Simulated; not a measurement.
# PF2Fe, PBE: a self-consistent calculation at fixed positions

Program: an electronic-structure code (development build), plane waves with its own PAW datasets. The cell is a known structure type with other elements put in, then strained and with its atoms displaced. It was generated, and needn't be a real material.

## Input

Lengths are in Å, energies in eV and positions fractional. Keys for the starting density, mixing and convergence are left out.

```yaml
crystal:
  lattice:
    - [3.095388, 0.060233, -0.039755]
    - [-1.495531, 2.585719, -0.03007]
    - [-1.611366, 0.724228, 6.39104]
  atoms:
    - { symbol: P, position: [0.970427, 0.998179, 0.997389] }
    - { symbol: F, position: [0.053932, 0.844009, 0.31185] }
    - { symbol: F, position: [0.887666, 0.120037, 0.658112] }
    - { symbol: Fe, position: [0.541747, 0.568727, 0.49584] }
kpoints:
  mp_grid: { grid: [7, 7, 3], shift: [0.5, 0.0, 0.0] }
magnetization:
  spin_polarized: true
scf:
  occupations: { method: fermi_dirac, width: 0.0527 }
hamiltonian:
  pseudopotentials: { kind: paw }
  xc: pbe
basis:
  ecutwfc: 420
```

## Result

- Free energy: -6849.5379 eV per cell, -1712.3845 eV per atom (its zero depends on the PAW datasets)
- Energy extrapolated to zero smearing: -6849.5213 eV per cell
- Valence electrons: 35
- k-points at the start of the run: 74
- Spin: collinear
- Total spin moment of the cell: about 3.5 μB

Electrons near each atom are the smooth valence density's integral over a sphere (radii in Å: P 1.39, F 0.96, Fe 1.40). The spheres may overlap, only waves up to 11 Å⁻¹ are summed, and the values aren't ionic charges. The spin moments are the program's own, from other spheres that don't overlap.

| Atom | Electrons | Spin moment, μB |
|---|---|---|
| P 1 | 4.07 | -0.01 |
| F 2 | 6.74 | 0.07 |
| F 3 | 6.77 | 0.09 |
| Fe 4 | 15.79 | 2.91 |

Long-wave Fourier components of the smooth valence density, as its integral over the cell times exp(-iG·r), in electrons:

| h k l | d, Å | Re | Im |
|---|---|---|---|
| 0 0 1 | 6.383 | -16.7 | -0.88 |
| 0 0 2 | 3.192 | 7.63 | -0.48 |
| 1 0 0 | 2.666 | -0.59 | 4.58 |
| 1 0 -1 | 2.634 | 11.6 | -2.81 |
| 0 1 0 | 2.602 | -2.07 | 5.12 |
| 1 -1 -1 | 2.594 | -1.52 | -1.53 |
| 1 -1 0 | 2.523 | 12.7 | 2.03 |
| 0 1 1 | 2.498 | 13.8 | -3.25 |
| 0 1 -1 | 2.330 | 0.46 | -4.49 |
| 1 0 1 | 2.317 | 2.64 | -4.26 |
| 1 -1 -2 | 2.299 | 1.99 | 2.19 |
| 1 0 -2 | 2.255 | -16.4 | 3.07 |
| 1 -1 1 | 2.159 | -16.5 | -3.01 |
| 0 0 3 | 2.128 | -0.25 | 1.71 |

This state isn't known to be the ground state.
